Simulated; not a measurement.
# MgCNi3, PBE: a self-consistent calculation at fixed positions

Program: an electronic-structure code (development build), plane waves with its own PAW datasets. The cell matches entry 1100063 of the Crystallography Open Database, at 1.009 times its volume per atom.

## Input

Lengths are in Å, energies in eV and positions fractional. Keys for the starting density, mixing and convergence are left out.

```yaml
crystal:
  lattice:
    - [3.820712, 0.0, 0.0]
    - [0.0, 3.820712, 0.0]
    - [0.0, 0.0, 3.820712]
  atoms:
    - { symbol: Mg, position: [0.0, 0.0, 0.0] }
    - { symbol: C, position: [0.5, 0.5, 0.5] }
    - { symbol: Ni, position: [0.0, 0.5, 0.5] }
    - { symbol: Ni, position: [0.5, 0.0, 0.5] }
    - { symbol: Ni, position: [0.5, 0.5, 0.0] }
kpoints:
  mp_grid: { grid: [5, 5, 5], shift: [0.5, 0.5, 0.5] }
magnetization:
  spin_polarized: false
scf:
  occupations: { method: fermi_dirac }
  lower_state_search: "off"
hamiltonian:
  pseudopotentials: { kind: paw }
  xc: pbe
basis:
  ecutwfc: 420
```

## Result

- Free energy: -19694.6693 eV per cell, -3938.9339 eV per atom (its zero depends on the PAW datasets)
- Energy extrapolated to zero smearing: -19694.6024 eV per cell
- Valence electrons: 68
- k-points at the start of the run: 10
- Spin: not polarised

Electrons near each atom are the smooth valence density's integral over a sphere (radii in Å: Mg 1.40, C 1.06, Ni 1.38). The spheres may overlap, only waves up to 11 Å⁻¹ are summed, and the values aren't ionic charges.

| Atom | Electrons |
|---|---|
| Mg 1 | 9.31 |
| C 2 | 4.12 |
| Ni 3 | 18.22 |
| Ni 4 | 18.22 |
| Ni 5 | 18.22 |

Long-wave Fourier components of the smooth valence density, as its integral over the cell times exp(-iG·r), in electrons:

| h k l | d, Å | Re | Im |
|---|---|---|---|
| 0 0 1 | 3.821 | -9.96 | 0.00 |
| 0 1 0 | 3.821 | -9.96 | 0.00 |
| 1 0 0 | 3.821 | -9.96 | 0.00 |
| 0 1 1 | 2.702 | -4.12 | 0.00 |
| 0 1 -1 | 2.702 | -4.12 | 0.00 |
| 1 0 1 | 2.702 | -4.12 | 0.00 |
| 1 0 -1 | 2.702 | -4.12 | 0.00 |
| 1 1 0 | 2.702 | -4.12 | 0.00 |
| 1 -1 0 | 2.702 | -4.12 | 0.00 |
| 1 1 1 | 2.206 | 38.4 | 0.00 |
| 1 1 -1 | 2.206 | 38.4 | 0.00 |
| 1 -1 1 | 2.206 | 38.4 | 0.00 |
| 1 -1 -1 | 2.206 | 38.4 | 0.00 |
| 0 0 2 | 1.910 | 36.8 | 0.00 |

This state isn't known to be the ground state.
